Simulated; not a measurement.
# Cu2La2Se2O2, PBE: a self-consistent calculation at fixed positions

Program: an electronic-structure code (development build), plane waves with its own PAW datasets. The cell matches entry 1532344 of the Crystallography Open Database, at 1.046 times its volume per atom.

## Input

Lengths are in Å, energies in eV and positions fractional. Keys for the starting density, mixing and convergence are left out.

```yaml
crystal:
  lattice:
    - [4.128752, 0.0, 0.0]
    - [0.0, 4.128752, 0.0]
    - [0.0, 0.0, 8.930815]
  atoms:
    - { symbol: Cu, position: [0.25, 0.75, 0.5] }
    - { symbol: Cu, position: [0.75, 0.25, 0.5] }
    - { symbol: La, position: [0.25, 0.25, 0.1398] }
    - { symbol: La, position: [0.75, 0.75, 0.8602] }
    - { symbol: Se, position: [0.25, 0.25, 0.6698] }
    - { symbol: Se, position: [0.75, 0.75, 0.3302] }
    - { symbol: O, position: [0.25, 0.75, 0.0] }
    - { symbol: O, position: [0.75, 0.25, 0.0] }
kpoints:
  mp_grid: { grid: [4, 4, 2], shift: [0.5, 0.5, 0.5] }
magnetization:
  spin_polarized: false
scf:
  occupations: { method: fermi_dirac }
  lower_state_search: "off"
hamiltonian:
  pseudopotentials: { kind: paw }
  xc: pbe
basis:
  ecutwfc: 420
```

## Result

- Free energy: -37834.6376 eV per cell, -4729.3297 eV per atom (its zero depends on the PAW datasets)
- Energy extrapolated to zero smearing: -37834.6376 eV per cell
- Valence electrons: 104
- k-points at the start of the run: 3
- Spin: not polarised

Electrons near each atom are the smooth valence density's integral over a sphere (radii in Å: Cu 1.40, La 1.40, Se 1.40, O 0.95). The spheres may overlap, only waves up to 11 Å⁻¹ are summed, and the values aren't ionic charges.

| Atom | Electrons |
|---|---|
| Cu 1 | 18.50 |
| Cu 2 | 18.50 |
| La 3 | 8.16 |
| La 4 | 8.16 |
| Se 5 | 15.20 |
| Se 6 | 15.20 |
| O 7 | 5.67 |
| O 8 | 5.67 |

Long-wave Fourier components of the smooth valence density, as its integral over the cell times exp(-iG·r), in electrons:

| h k l | d, Å | Re | Im |
|---|---|---|---|
| 0 0 1 | 8.931 | -27.4 | 0.00 |
| 0 0 2 | 4.465 | 27.6 | 0.00 |
| 0 1 1 | 3.748 | 13.2 | 0.00 |
| 0 1 -1 | 3.748 | -13.2 | 0.00 |
| 1 0 1 | 3.748 | 13.2 | 0.00 |
| 1 0 -1 | 3.748 | -13.2 | 0.00 |
| 0 1 2 | 3.031 | -26.6 | 0.00 |
| 0 1 -2 | 3.031 | 26.6 | 0.00 |
| 1 0 2 | 3.031 | -26.6 | 0.00 |
| 1 0 -2 | 3.031 | 26.6 | 0.00 |
| 0 0 3 | 2.977 | -5.32 | 0.00 |
| 1 1 0 | 2.920 | 8.68 | 0.00 |
| 1 -1 0 | 2.920 | -8.68 | 0.00 |
| 1 1 1 | 2.775 | -14.0 | 0.00 |

This state isn't known to be the ground state.
